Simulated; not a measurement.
# Te6Ba2MoZn, BLYP: a self-consistent calculation at fixed positions

Program: an electronic-structure code (development build), plane waves with its own PAW datasets. The cell is a known structure type with other elements put in, at an estimated volume. It was generated, and needn't be a real material.

## Input

Lengths are in Å, energies in eV and positions fractional. Keys for the starting density, mixing and convergence are left out.

```yaml
crystal:
  lattice:
    - [0.0, 5.141575, 5.141575]
    - [5.141575, 0.0, 5.141575]
    - [5.141575, 5.141575, 0.0]
  atoms:
    - { symbol: Te, position: [0.7386, 0.2614, 0.2614] }
    - { symbol: Te, position: [0.2614, 0.7386, 0.2614] }
    - { symbol: Te, position: [0.2614, 0.7386, 0.7386] }
    - { symbol: Te, position: [0.7386, 0.2614, 0.7386] }
    - { symbol: Te, position: [0.2614, 0.2614, 0.7386] }
    - { symbol: Te, position: [0.7386, 0.7386, 0.2614] }
    - { symbol: Ba, position: [0.25, 0.25, 0.25] }
    - { symbol: Ba, position: [0.75, 0.75, 0.75] }
    - { symbol: Mo, position: [0.5, 0.5, 0.5] }
    - { symbol: Zn, position: [0.0, 0.0, 0.0] }
kpoints:
  mp_grid: { grid: [3, 3, 3], shift: [0.0, 0.0, 0.0] }
magnetization:
  spin_polarized: false
scf:
  occupations: { method: methfessel_paxton, width: 0.1026 }
  lower_state_search: "off"
hamiltonian:
  pseudopotentials: { kind: paw }
  xc: blyp
basis:
  ecutwfc: 420
```

## Result

- Free energy: -62217.2606 eV per cell, -6221.7261 eV per atom (its zero depends on the PAW datasets)
- Energy extrapolated to zero smearing: -62217.2541 eV per cell
- Valence electrons: 142
- k-points at the start of the run: 4
- Spin: not polarised

Electrons near each atom are the smooth valence density's integral over a sphere (radii in Å: Te 1.40, Ba 1.40, Mo 1.40, Zn 1.40). The spheres may overlap, only waves up to 11 Å⁻¹ are summed, and the values aren't ionic charges.

| Atom | Electrons |
|---|---|
| Te 1 | 14.38 |
| Te 2 | 14.38 |
| Te 3 | 14.38 |
| Te 4 | 14.38 |
| Te 5 | 14.38 |
| Te 6 | 14.38 |
| Ba 7 | 7.36 |
| Ba 8 | 7.36 |
| Mo 9 | 13.55 |
| Zn 10 | 11.35 |

Long-wave Fourier components of the smooth valence density, as its integral over the cell times exp(-iG·r), in electrons:

| h k l | d, Å | Re | Im |
|---|---|---|---|
| 0 0 1 | 5.937 | -6.98 | 0.00 |
| 0 1 0 | 5.937 | -6.98 | 0.00 |
| 1 0 0 | 5.937 | -6.98 | 0.00 |
| 1 1 1 | 5.937 | -6.98 | 0.00 |
| 0 1 1 | 5.142 | 34.9 | 0.00 |
| 1 0 1 | 5.142 | 34.9 | 0.00 |
| 1 1 0 | 5.142 | 34.9 | 0.00 |
| 1 2 1 | 3.636 | 6.12 | 0.00 |
| 2 1 1 | 3.636 | 6.12 | 0.00 |
| 0 1 -1 | 3.636 | 6.12 | 0.00 |
| 1 0 -1 | 3.636 | 6.12 | 0.00 |
| 1 1 2 | 3.636 | 6.12 | 0.00 |
| 1 -1 0 | 3.636 | 6.12 | 0.00 |
| 0 1 2 | 3.100 | 1.78 | 0.00 |

This state isn't known to be the ground state.
